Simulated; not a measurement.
# F16Zn4Sr4O, PBE: a self-consistent calculation at fixed positions

Program: an electronic-structure code (development build), plane waves with its own PAW datasets. The cell is a crystal's, with a point defect. It was generated, and needn't be a real material.

## Input

Lengths are in Å, energies in eV and positions fractional. Keys for the starting density, mixing and convergence are left out.

```yaml
crystal:
  lattice:
    - [-2.764516, 8.374984, 5.860712]
    - [5.674362, 0.034045, 0.020188]
    - [2.832605, 2.898653, -5.978901]
  atoms:
    - { symbol: F, position: [0.113098, 0.323875, 0.950912] }
    - { symbol: F, position: [0.613419, 0.321652, 0.445291] }
    - { symbol: F, position: [0.035795, 0.185899, 0.371967] }
    - { symbol: F, position: [0.533346, 0.188537, 0.871728] }
    - { symbol: F, position: [0.468727, 0.841842, 0.302132] }
    - { symbol: F, position: [0.96805, 0.844128, 0.807635] }
    - { symbol: F, position: [0.296388, 0.469748, 0.635993] }
    - { symbol: F, position: [0.796612, 0.474301, 0.133345] }
    - { symbol: F, position: [0.262236, 0.931744, 0.925658] }
    - { symbol: F, position: [0.762585, 0.92826, 0.424455] }
    - { symbol: F, position: [0.338206, 0.062394, 0.502673] }
    - { symbol: F, position: [0.839117, 0.066468, 0.003064] }
    - { symbol: F, position: [0.407818, 0.409015, 0.0729] }
    - { symbol: F, position: [0.90986, 0.410672, 0.570944] }
    - { symbol: F, position: [0.078782, 0.773864, 0.24368] }
    - { symbol: F, position: [0.578553, 0.782809, 0.738345] }
    - { symbol: Zn, position: [0.997536, 0.994159, 0.003174] }
    - { symbol: Zn, position: [0.500311, 0.00097, 0.499664] }
    - { symbol: Zn, position: [0.374459, 0.248749, 0.876495] }
    - { symbol: Zn, position: [0.872401, 0.252367, 0.377644] }
    - { symbol: Sr, position: [0.250433, 0.502118, 0.244887] }
    - { symbol: Sr, position: [0.750196, 0.505742, 0.750231] }
    - { symbol: Sr, position: [0.122507, 0.746435, 0.625694] }
    - { symbol: Sr, position: [0.625864, 0.755635, 0.118699] }
    - { symbol: O, position: [0.142253, 0.151621, 0.805093] }
kpoints:
  mp_grid: { grid: [2, 4, 3], shift: [0.5, 0.0, 0.0] }
magnetization:
  spin_polarized: false
scf:
  occupations: { method: fermi_dirac }
  lower_state_search: "off"
hamiltonian:
  pseudopotentials: { kind: paw }
  xc: pbe
basis:
  ecutwfc: 420
```

## Result

- Free energy: -40974.6498 eV per cell, -1638.9860 eV per atom (its zero depends on the PAW datasets)
- Energy extrapolated to zero smearing: -40974.5577 eV per cell
- Valence electrons: 206
- k-points at the start of the run: 12
- Spin: not polarised

Electrons near each atom are the smooth valence density's integral over a sphere (radii in Å: F 0.96, Zn 1.40, Sr 1.40, O 0.95). The spheres may overlap, only waves up to 11 Å⁻¹ are summed, and the values aren't ionic charges.

| Atom | Electrons |
|---|---|
| F 1 | 6.69 |
| F 2 | 6.72 |
| F 3 | 6.72 |
| F 4 | 6.74 |
| F 5 | 6.72 |
| F 6 | 6.74 |
| F 7 | 6.74 |
| F 8 | 6.73 |
| F 9 | 6.71 |
| F 10 | 6.72 |
| F 11 | 6.73 |
| F 12 | 6.74 |
| F 13 | 6.72 |
| F 14 | 6.73 |
| F 15 | 6.73 |
| F 16 | 6.74 |
| Zn 17 | 12.40 |
| Zn 18 | 12.28 |
| Zn 19 | 12.43 |
| Zn 20 | 12.23 |
| Sr 21 | 7.93 |
| Sr 22 | 7.93 |
| Sr 23 | 7.94 |
| Sr 24 | 7.93 |
| O 25 | 5.38 |

Long-wave Fourier components of the smooth valence density, as the integral over the cell of the density times exp(-iG·r), in electrons:

| h k l | d, Å | Re | Im |
|---|---|---|---|
| 1 0 0 | 10.107 | 3.77 | -4.27 |
| 0 0 1 | 6.559 | 2.32 | 4.98 |
| 1 0 -1 | 5.958 | -3.28 | -4.99 |
| 0 1 0 | 5.138 | 18.0 | -18.9 |
| 1 0 1 | 5.137 | 19.5 | -12.8 |
| 1 -1 -1 | 5.108 | 17.2 | -19.6 |
| 2 0 0 | 5.053 | 13.7 | 9.94 |
| 0 1 1 | 4.984 | 5.09 | 1.91 |
| 1 -1 0 | 4.950 | 5.14 | -0.01 |
| 2 0 -1 | 4.357 | -5.16 | -0.21 |
| 1 1 0 | 4.282 | -2.47 | -3.81 |
| 2 -1 -1 | 4.227 | -1.85 | -3.84 |
| 1 1 1 | 4.023 | 4.27 | -3.70 |
| 2 -1 0 | 3.974 | 3.06 | -4.58 |

This state isn't known to be the ground state.
